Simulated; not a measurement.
# Cd2C2O6, r2SCAN: a self-consistent calculation at fixed positions

Program: an electronic-structure code (development build), plane waves with its own PAW datasets. The cell is strained, with displaced atoms. It was generated, and needn't be a real material.

## Input

Lengths are in Å, energies in eV and positions fractional. Keys for the starting density, mixing and convergence are left out.

```yaml
crystal:
  lattice:
    - [2.461791, 4.184148, -0.034395]
    - [-2.480376, 4.194878, -0.030627]
    - [0.002036, -2.834446, 5.439831]
  atoms:
    - { symbol: Cd, position: [0.01656, 0.964154, 0.003269] }
    - { symbol: Cd, position: [0.49407, 0.469291, 0.487092] }
    - { symbol: C, position: [0.26816, 0.234716, 0.756983] }
    - { symbol: C, position: [0.718827, 0.757555, 0.240611] }
    - { symbol: O, position: [0.468583, 0.976811, 0.740165] }
    - { symbol: O, position: [0.248941, 0.513789, 0.740565] }
    - { symbol: O, position: [0.006118, 0.245937, 0.772294] }
    - { symbol: O, position: [0.447044, 0.003772, 0.242504] }
    - { symbol: O, position: [0.753004, 0.470638, 0.262781] }
    - { symbol: O, position: [0.014338, 0.769909, 0.248255] }
kpoints:
  mp_grid: { grid: [5, 5, 4], shift: [0.5, 0.0, 0.5] }
magnetization:
  spin_polarized: false
scf:
  occupations: { method: fermi_dirac }
  lower_state_search: "off"
hamiltonian:
  pseudopotentials: { kind: paw }
  xc: r2scan
basis:
  ecutwfc: 500
```

## Result

- Free energy: -20448.3457 eV per cell, -2044.8346 eV per atom (its zero depends on the PAW datasets)
- Energy extrapolated to zero smearing: -20448.3457 eV per cell
- Valence electrons: 84
- k-points at the start of the run: 50
- Spin: not polarised

Electrons near each atom are the smooth valence density's integral over a sphere (radii in Å: Cd 1.40, C 1.06, O 0.95). The spheres may overlap, only waves up to 11 Å⁻¹ are summed, and the values aren't ionic charges.

| Atom | Electrons |
|---|---|
| Cd 1 | 18.84 |
| Cd 2 | 18.68 |
| C 3 | 6.32 |
| C 4 | 5.10 |
| O 5 | 6.20 |
| O 6 | 5.91 |
| O 7 | 6.00 |
| O 8 | 6.02 |
| O 9 | 5.84 |
| O 10 | 5.80 |

Long-wave Fourier components of the smooth valence density, as its integral over the cell times exp(-iG·r), in electrons:

| h k l | d, Å | Re | Im |
|---|---|---|---|
| 0 0 1 | 5.418 | 0.36 | -1.69 |
| 0 1 0 | 4.119 | 1.03 | 0.56 |
| 1 0 0 | 4.101 | -0.26 | -5.65 |
| 1 1 -1 | 4.072 | 0.02 | 0.94 |
| 0 1 -1 | 3.787 | 17.9 | 5.28 |
| 1 0 -1 | 3.779 | 17.3 | -1.98 |
| 1 1 0 | 3.700 | 17.7 | 1.67 |
| 1 1 -2 | 2.939 | 34.3 | 4.98 |
| 0 1 1 | 2.932 | 36.9 | 5.31 |
| 1 0 1 | 2.923 | 38.7 | -0.26 |
| 0 0 2 | 2.709 | -3.41 | 1.80 |
| 0 1 -2 | 2.593 | -3.13 | 3.68 |
| 1 0 -2 | 2.593 | 1.33 | 1.54 |
| 1 1 1 | 2.549 | 0.21 | -4.17 |

This state isn't known to be the ground state.
